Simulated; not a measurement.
# Pb2Cs2Br6O, revPBE: a self-consistent calculation at fixed positions

Program: an electronic-structure code (development build), plane waves with its own PAW datasets. The cell is a crystal's, with a point defect. It was generated, and needn't be a real material.

## Input

Lengths are in Å, energies in eV and positions fractional. Keys for the starting density, mixing and convergence are left out.

```yaml
crystal:
  lattice:
    - [11.510331, 0.062961, 0.028477]
    - [0.031481, 5.60065, -0.058897]
    - [0.014238, -0.058897, 5.523963]
  atoms:
    - { symbol: Pb, position: [0.249769, 0.505124, 0.514835] }
    - { symbol: Pb, position: [0.761684, 0.526544, 0.518077] }
    - { symbol: Cs, position: [0.005785, 0.003155, 0.981141] }
    - { symbol: Cs, position: [0.494351, 0.019638, 0.020875] }
    - { symbol: Br, position: [0.010716, 0.514988, 0.537219] }
    - { symbol: Br, position: [0.489296, 0.527595, 0.538424] }
    - { symbol: Br, position: [0.240343, 0.996357, 0.492813] }
    - { symbol: Br, position: [0.743197, 0.958339, 0.491028] }
    - { symbol: Br, position: [0.240567, 0.549958, 0.022444] }
    - { symbol: Br, position: [0.738072, 0.504186, 0.017052] }
    - { symbol: O, position: [0.129911, 0.772159, 0.554852] }
kpoints:
  mp_grid: { grid: [2, 3, 3], shift: [0.0, 0.5, 0.5] }
magnetization:
  spin_polarized: false
scf:
  occupations: { method: fermi_dirac, width: 0.021 }
  lower_state_search: "off"
hamiltonian:
  pseudopotentials: { kind: paw }
  xc: revpbe
basis:
  ecutwfc: 420
```

## Result

- Free energy: -52489.2672 eV per cell, -4771.7516 eV per atom (its zero depends on the PAW datasets)
- Energy extrapolated to zero smearing: -52489.2672 eV per cell
- Valence electrons: 94
- k-points at the start of the run: 10
- Spin: not polarised

Electrons near each atom are the smooth valence density's integral over a sphere (radii in Å: Pb 1.40, Cs 1.40, Br 1.40, O 0.95). The spheres may overlap, only waves up to 11 Å⁻¹ are summed, and the values aren't ionic charges.

| Atom | Electrons |
|---|---|
| Pb 1 | 12.25 |
| Pb 2 | 12.08 |
| Cs 3 | 6.70 |
| Cs 4 | 6.69 |
| Br 5 | 6.30 |
| Br 6 | 6.14 |
| Br 7 | 6.48 |
| Br 8 | 6.24 |
| Br 9 | 6.19 |
| Br 10 | 6.17 |
| O 11 | 5.78 |

Long-wave Fourier components of the smooth valence density, as its integral over the cell times exp(-iG·r), in electrons:

| h k l | d, Å | Re | Im |
|---|---|---|---|
| 1 0 0 | 11.510 | 5.00 | -5.78 |
| 2 0 0 | 5.755 | -21.3 | -6.53 |
| 0 1 0 | 5.599 | -20.1 | 11.6 |
| 0 0 1 | 5.523 | -25.7 | 4.78 |
| 1 1 0 | 5.058 | 2.76 | 3.56 |
| 1 -1 0 | 5.013 | -2.77 | -4.40 |
| 1 0 1 | 4.990 | -3.19 | 6.66 |
| 1 0 -1 | 4.969 | -5.51 | 1.21 |
| 2 1 0 | 4.036 | 24.6 | -6.12 |
| 2 0 1 | 3.995 | 21.3 | 4.47 |
| 2 -1 0 | 3.991 | 14.3 | 2.40 |
| 0 1 -1 | 3.974 | 20.6 | -4.86 |
| 2 0 -1 | 3.974 | 18.3 | 1.62 |
| 0 1 1 | 3.891 | 16.4 | -11.0 |

This state isn't known to be the ground state.
